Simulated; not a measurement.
# Gd2Hf6Ge3, a composed functional: a self-consistent calculation at fixed positions

Program: an electronic-structure code (development build), plane waves with its own PAW datasets. The cell is a known structure type with other elements put in, at an estimated volume. It was generated, and needn't be a real material.

## Input

Lengths are in Å, energies in eV and positions fractional. Keys for the starting density, mixing and convergence are left out.

```yaml
crystal:
  lattice:
    - [4.001718, 6.931179, 0.0]
    - [-4.001718, 6.931179, 0.0]
    - [0.0, 0.0, 4.24681]
  atoms:
    - { symbol: Gd, position: [0.3333, 0.3334, 0.0] }
    - { symbol: Gd, position: [0.6667, 0.6666, 0.0] }
    - { symbol: Hf, position: [0.7128, 0.2872, 0.5] }
    - { symbol: Hf, position: [0.2872, 0.0, 0.5] }
    - { symbol: Hf, position: [0.0, 0.7128, 0.5] }
    - { symbol: Ge, position: [0.3871, 0.6129, 0.5] }
    - { symbol: Ge, position: [0.6129, 0.0, 0.5] }
    - { symbol: Ge, position: [0.0, 0.3871, 0.5] }
    - { symbol: Hf, position: [0.1916, 0.8084, 0.0] }
    - { symbol: Hf, position: [0.8084, 0.0, 0.0] }
    - { symbol: Hf, position: [0.0, 0.1916, 0.0] }
kpoints:
  mp_grid: { grid: [3, 3, 4], shift: [0.0, 0.0, 0.5] }
magnetization:
  spin_polarized: false
scf:
  occupations: { method: cold, width: 0.2691 }
hamiltonian:
  pseudopotentials: { kind: paw }
  xc: { exchange: r2scan, correlation: pbe }
basis:
  ecutwfc: 500
```

## Result

- Free energy: -125966.7937 eV per cell, -11451.5267 eV per atom (its zero depends on the PAW datasets)
- Energy extrapolated to zero smearing: -125966.8830 eV per cell
- Valence electrons: 234
- k-points at the start of the run: 18 (the crystal's symmetry wasn't imposed)
- Spin: not polarised

Electrons near each atom are the smooth valence density's integral over a sphere (radii in Å: Gd 1.40, Hf 1.40, Ge 1.40). The spheres may overlap, only waves up to 11 Å⁻¹ are summed, and the values aren't ionic charges.

| Atom | Electrons |
|---|---|
| Gd 1 | 15.83 |
| Gd 2 | 15.83 |
| Hf 3 | 24.11 |
| Hf 4 | 24.11 |
| Hf 5 | 24.11 |
| Ge 6 | 13.45 |
| Ge 7 | 13.45 |
| Ge 8 | 13.45 |
| Hf 9 | 24.49 |
| Hf 10 | 24.48 |
| Hf 11 | 24.49 |

Long-wave Fourier components of the smooth valence density, as its integral over the cell times exp(-iG·r), in electrons:

| h k l | d, Å | Re | Im |
|---|---|---|---|
| 1 1 0 | 6.931 | 31.2 | 0.00 |
| 0 1 0 | 6.931 | 31.2 | 0.00 |
| 1 0 0 | 6.931 | 31.2 | 0.00 |
| 0 0 1 | 4.247 | -7.41 | 0.00 |
| 1 2 0 | 4.002 | -17.7 | 1.29 |
| 2 1 0 | 4.002 | -17.7 | -1.30 |
| 1 -1 0 | 4.002 | -17.7 | 1.29 |
| 1 1 1 | 3.621 | 16.6 | 0.00 |
| 1 1 -1 | 3.621 | 16.6 | 0.00 |
| 0 1 1 | 3.621 | 16.6 | 0.00 |
| 0 1 -1 | 3.621 | 16.6 | 0.00 |
| 1 0 1 | 3.621 | 16.6 | 0.00 |
| 1 0 -1 | 3.621 | 16.6 | 0.00 |
| 2 2 0 | 3.466 | -22.0 | 0.00 |

This state isn't known to be the ground state.
